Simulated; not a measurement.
# Se2Si4, r2SCAN: a self-consistent calculation at fixed positions

Program: an electronic-structure code (development build), plane waves with its own PAW datasets. The cell is a known structure type with other elements put in, then strained and with its atoms displaced. It was generated, and needn't be a real material.

## Input

Lengths are in Å, energies in eV and positions fractional. Keys for the starting density, mixing and convergence are left out.

```yaml
crystal:
  lattice:
    - [-0.198031, 4.930292, 0.019621]
    - [-0.007056, -2.447042, 4.579979]
    - [4.200258, 2.292976, -0.090137]
  atoms:
    - { symbol: Se, position: [0.005807, 0.992656, 0.000483] }
    - { symbol: Se, position: [0.250855, 0.504651, 0.500098] }
    - { symbol: Si, position: [0.664932, 0.009379, 0.656741] }
    - { symbol: Si, position: [0.317794, 0.988227, 0.326786] }
    - { symbol: Si, position: [0.576891, 0.497143, 0.836322] }
    - { symbol: Si, position: [0.928862, 0.497612, 0.145341] }
kpoints:
  mp_grid: { grid: [5, 4, 4], shift: [0.0, 0.0, 0.5] }
magnetization:
  spin_polarized: false
scf:
  occupations: { method: fermi_dirac, width: 0.0749 }
  lower_state_search: "off"
hamiltonian:
  pseudopotentials: { kind: paw }
  xc: r2scan
basis:
  ecutwfc: 500
```

## Result

- Free energy: -13507.6560 eV per cell, -2251.2760 eV per atom (its zero depends on the PAW datasets)
- Energy extrapolated to zero smearing: -13507.6394 eV per cell
- Valence electrons: 48
- k-points at the start of the run: 40
- Spin: not polarised

Electrons near each atom are the smooth valence density's integral over a sphere (radii in Å: Se 1.40, Si 1.40). The spheres may overlap, only waves up to 11 Å⁻¹ are summed, and the values aren't ionic charges.

| Atom | Electrons |
|---|---|
| Se 1 | 15.17 |
| Se 2 | 15.16 |
| Si 3 | 3.13 |
| Si 4 | 3.17 |
| Si 5 | 3.13 |
| Si 6 | 3.17 |

Long-wave Fourier components of the smooth valence density, as its integral over the cell times exp(-iG·r), in electrons:

| h k l | d, Å | Re | Im |
|---|---|---|---|
| 0 1 0 | 4.586 | -0.02 | 0.96 |
| 0 0 1 | 4.285 | 0.23 | -0.01 |
| 1 0 0 | 4.027 | 10.8 | -11.5 |
| 1 -1 0 | 3.939 | 10.2 | 9.73 |
| 1 -1 1 | 3.788 | 10.9 | -11.8 |
| 1 0 1 | 3.738 | 10.6 | 9.93 |
| 0 1 -1 | 3.205 | 19.9 | 0.35 |
| 0 1 1 | 3.062 | 19.9 | 0.00 |
| 1 1 0 | 2.549 | 9.65 | 9.34 |
| 1 0 -1 | 2.495 | 10.6 | 10.2 |
| 1 -2 0 | 2.482 | 9.45 | -10.3 |
| 1 -2 1 | 2.478 | 8.61 | 7.83 |
| 2 -1 1 | 2.459 | -0.06 | -1.17 |
| 1 -1 -1 | 2.439 | 10.3 | -10.9 |

This state isn't known to be the ground state.
